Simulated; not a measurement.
# ZnWO6Sr2, r2SCAN: a self-consistent calculation at fixed positions

Program: an electronic-structure code (development build), plane waves with its own PAW datasets. The cell is a slab in vacuum. It was generated, and needn't be a real material.

## Input

Lengths are in Å, energies in eV and positions fractional. Keys for the starting density, mixing and convergence are left out.

```yaml
crystal:
  lattice:
    - [5.731131, 0.0, 0.0]
    - [0.011275, 5.707608, 0.0]
    - [0.0, 0.0, 15.107733]
  atoms:
    - { symbol: Zn, position: [0.89429, 0.150903, 0.215656] }
    - { symbol: W, position: [0.419314, 0.618616, 0.213483] }
    - { symbol: O, position: [0.892676, 0.110365, 0.092688] }
    - { symbol: O, position: [0.65919, 0.324015, 0.210021] }
    - { symbol: O, position: [0.39415, 0.613145, 0.053909] }
    - { symbol: O, position: [0.117481, 0.876974, 0.212181] }
    - { symbol: O, position: [0.669076, 0.883763, 0.213754] }
    - { symbol: O, position: [0.1118, 0.324157, 0.202485] }
    - { symbol: Sr, position: [0.380737, 0.09465, 0.062374] }
    - { symbol: Sr, position: [0.900741, 0.613613, 0.064242] }
kpoints:
  mp_grid: { grid: [3, 3, 1], shift: [0.5, 0.0, 0.0] }
magnetization:
  spin_polarized: false
scf:
  occupations: { method: fermi_dirac }
  lower_state_search: "off"
hamiltonian:
  pseudopotentials: { kind: paw }
  xc: r2scan
basis:
  ecutwfc: 500
```

## Result

- Free energy: -24238.9937 eV per cell, -2423.8994 eV per atom (its zero depends on the PAW datasets)
- Energy extrapolated to zero smearing: -24238.9385 eV per cell
- Valence electrons: 82
- k-points at the start of the run: 5
- Spin: not polarised

Electrons near each atom are the smooth valence density's integral over a sphere (radii in Å: Zn 1.40, W 1.40, O 0.95, Sr 1.40). The spheres may overlap, only waves up to 11 Å⁻¹ are summed, and the values aren't ionic charges.

| Atom | Electrons |
|---|---|
| Zn 1 | 13.73 |
| W 2 | 11.74 |
| O 3 | 5.57 |
| O 4 | 5.69 |
| O 5 | 5.49 |
| O 6 | 5.50 |
| O 7 | 5.54 |
| O 8 | 5.72 |
| Sr 9 | 7.91 |
| Sr 10 | 7.90 |

Long-wave Fourier components of the smooth valence density, as its integral over the cell times exp(-iG·r), in electrons:

| h k l | d, Å | Re | Im |
|---|---|---|---|
| 0 0 1 | 15.108 | 39.7 | -60.7 |
| 0 0 2 | 7.554 | -22.8 | -42.8 |
| 1 0 0 | 5.731 | 1.99 | 2.61 |
| 0 1 0 | 5.708 | 1.84 | -2.71 |
| 1 0 1 | 5.359 | 4.27 | -3.16 |
| 1 0 -1 | 5.359 | -3.35 | 2.17 |
| 0 1 1 | 5.339 | -3.68 | -2.46 |
| 0 1 -1 | 5.339 | 3.90 | 2.41 |
| 0 0 3 | 5.036 | -20.9 | 8.53 |
| 1 0 2 | 4.566 | -1.11 | -7.63 |
| 1 0 -2 | 4.566 | -4.37 | -2.31 |
| 0 1 2 | 4.554 | -5.22 | 3.01 |
| 0 1 -2 | 4.554 | -0.13 | 6.31 |
| 1 1 0 | 4.048 | 17.1 | -5.19 |

This state isn't known to be the ground state.
